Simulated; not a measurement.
# Yb2Bi2Au2, PBE: a self-consistent calculation at fixed positions

Program: an electronic-structure code (development build), plane waves with its own PAW datasets. The cell is strained, with displaced atoms. It was generated, and needn't be a real material.

## Input

Lengths are in Å, energies in eV and positions fractional. Keys for the starting density, mixing and convergence are left out.

```yaml
crystal:
  lattice:
    - [-3.444556, 6.920871, 3.442334]
    - [3.445552, -0.001274, 3.445879]
    - [3.448346, 3.464364, -0.004068]
  atoms:
    - { symbol: Yb, position: [0.140014, 0.392782, 0.25141] }
    - { symbol: Yb, position: [0.640323, 0.905025, 0.195493] }
    - { symbol: Bi, position: [0.222331, 0.792703, 0.50016] }
    - { symbol: Bi, position: [0.733543, 0.241538, 0.529868] }
    - { symbol: Au, position: [0.019695, 0.999728, 0.000947] }
    - { symbol: Au, position: [0.488262, 0.45334, 0.019838] }
kpoints:
  mp_grid: { grid: [3, 4, 5], shift: [0.0, 0.0, 0.5] }
magnetization:
  spin_polarized: false
scf:
  occupations: { method: fermi_dirac }
  lower_state_search: "off"
hamiltonian:
  pseudopotentials: { kind: paw }
  xc: pbe
basis:
  ecutwfc: 420
```

## Result

- Free energy: -78682.7080 eV per cell, -13113.7847 eV per atom (its zero depends on the PAW datasets)
- Energy extrapolated to zero smearing: -78682.5639 eV per cell
- Valence electrons: 116
- k-points at the start of the run: 31
- Spin: not polarised

Electrons near each atom are the smooth valence density's integral over a sphere (radii in Å: Yb 1.40, Bi 1.40, Au 1.40). The spheres may overlap, only waves up to 11 Å⁻¹ are summed, and the values aren't ionic charges.

| Atom | Electrons |
|---|---|
| Yb 1 | 22.24 |
| Yb 2 | 22.18 |
| Bi 3 | 12.99 |
| Bi 4 | 13.00 |
| Au 5 | 17.81 |
| Au 6 | 17.82 |

Long-wave Fourier components of the smooth valence density, as its integral over the cell times exp(-iG·r), in electrons:

| h k l | d, Å | Re | Im |
|---|---|---|---|
| 1 0 0 | 7.967 | 0.89 | -3.31 |
| 1 0 1 | 4.176 | -7.89 | 3.11 |
| 0 1 0 | 4.160 | 4.84 | -5.83 |
| 0 1 1 | 4.158 | 2.47 | 1.59 |
| 0 0 1 | 3.991 | 14.5 | -36.5 |
| 1 -1 0 | 3.986 | 6.78 | 27.8 |
| 1 1 1 | 3.984 | 10.7 | 40.1 |
| 2 0 0 | 3.983 | 1.30 | -43.9 |
| 2 0 1 | 3.463 | 8.50 | 1.10 |
| 1 1 0 | 3.447 | 8.81 | 12.3 |
| 1 -1 -1 | 3.447 | 8.13 | 7.17 |
| 2 -1 0 | 3.169 | -2.94 | -3.67 |
| 2 1 1 | 3.168 | 2.79 | -10.6 |
| 1 0 -1 | 3.166 | -1.84 | 1.58 |

This state isn't known to be the ground state.
